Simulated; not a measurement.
# O3PdSr2, r2SCAN0: a self-consistent calculation at fixed positions

Program: an electronic-structure code (development build), plane waves with its own PAW datasets. The cell matches entry 1531926 of the Crystallography Open Database, at 0.964 times its volume per atom.

## Input

Lengths are in Å, energies in eV and positions fractional. Keys for the starting density, mixing and convergence are left out.

```yaml
crystal:
  lattice:
    - [-1.96849385, 1.74818062, 6.34610804]
    - [1.96849385, -1.74818062, 6.34610804]
    - [1.96849385, 1.74818062, -6.34610804]
  atoms:
    - { symbol: O, position: [0.0, 0.5, 0.5] }
    - { symbol: Pd, position: [0.0, 0.0, 0.0], spin: 1.0 }
    - { symbol: O, position: [0.161, 0.161, 0.0] }
    - { symbol: O, position: [0.839, 0.839, 0.0] }
    - { symbol: Sr, position: [0.353, 0.353, 0.0] }
    - { symbol: Sr, position: [0.647, 0.647, 0.0] }
kpoints:
  mp_grid: { grid: [3, 3, 4], shift: [0, 0, 0] }
magnetization:
  spin_polarized: true
scf:
  occupations: { method: fermi_dirac }
hamiltonian:
  pseudopotentials: { kind: paw }
  xc: r2scan0
basis:
  ecutwfc: 500
```

## Result

The hybrid ran on the mesh above. Its free energy and density were then corrected to a 5×5×7 mesh, by adding the change that an r2SCAN run showed between the two meshes.

- Free energy: -15804.8108 eV per cell, -2634.1351 eV per atom (its zero depends on the PAW datasets)
- Valence electrons: 56
- k-points at the start of the run: 19
- Spin: collinear, with every site's spin moment under 0.01 μB

Electrons near each atom are the smooth valence density's integral over a sphere (radii in Å: O 0.95, Pd 1.40, Sr 1.40). The spheres may overlap, only waves up to 11 Å⁻¹ are summed, and the values aren't ionic charges.

| Atom | Electrons |
|---|---|
| O 1 | 5.82 |
| Pd 2 | 17.76 |
| O 3 | 5.71 |
| O 4 | 5.71 |
| Sr 5 | 8.12 |
| Sr 6 | 8.12 |

Long-wave Fourier components of the smooth valence density, as its integral over the cell times exp(-iG·r), in electrons:

| h k l | d, Å | Re | Im |
|---|---|---|---|
| 1 1 -1 | 6.346 | 12.4 | 0.00 |
| 0 1 0 | 3.760 | 6.67 | 0.00 |
| 1 0 -1 | 3.760 | 6.67 | 0.00 |
| 0 1 -1 | 3.371 | 16.1 | 0.00 |
| 1 0 0 | 3.371 | 16.1 | 0.00 |
| 2 2 -2 | 3.173 | 2.42 | 0.00 |
| 1 2 -1 | 2.882 | 6.19 | 0.00 |
| 2 1 -2 | 2.882 | 6.19 | 0.00 |
| 1 2 -2 | 2.695 | 13.8 | 0.00 |
| 2 1 -1 | 2.695 | 13.8 | 0.00 |
| 0 0 1 | 2.614 | 22.1 | 0.00 |
| 1 -1 0 | 2.614 | 22.1 | 0.00 |
| 0 2 -1 | 2.417 | 0.33 | 0.00 |
| 1 1 0 | 2.417 | 0.33 | 0.00 |

This state isn't known to be the ground state.
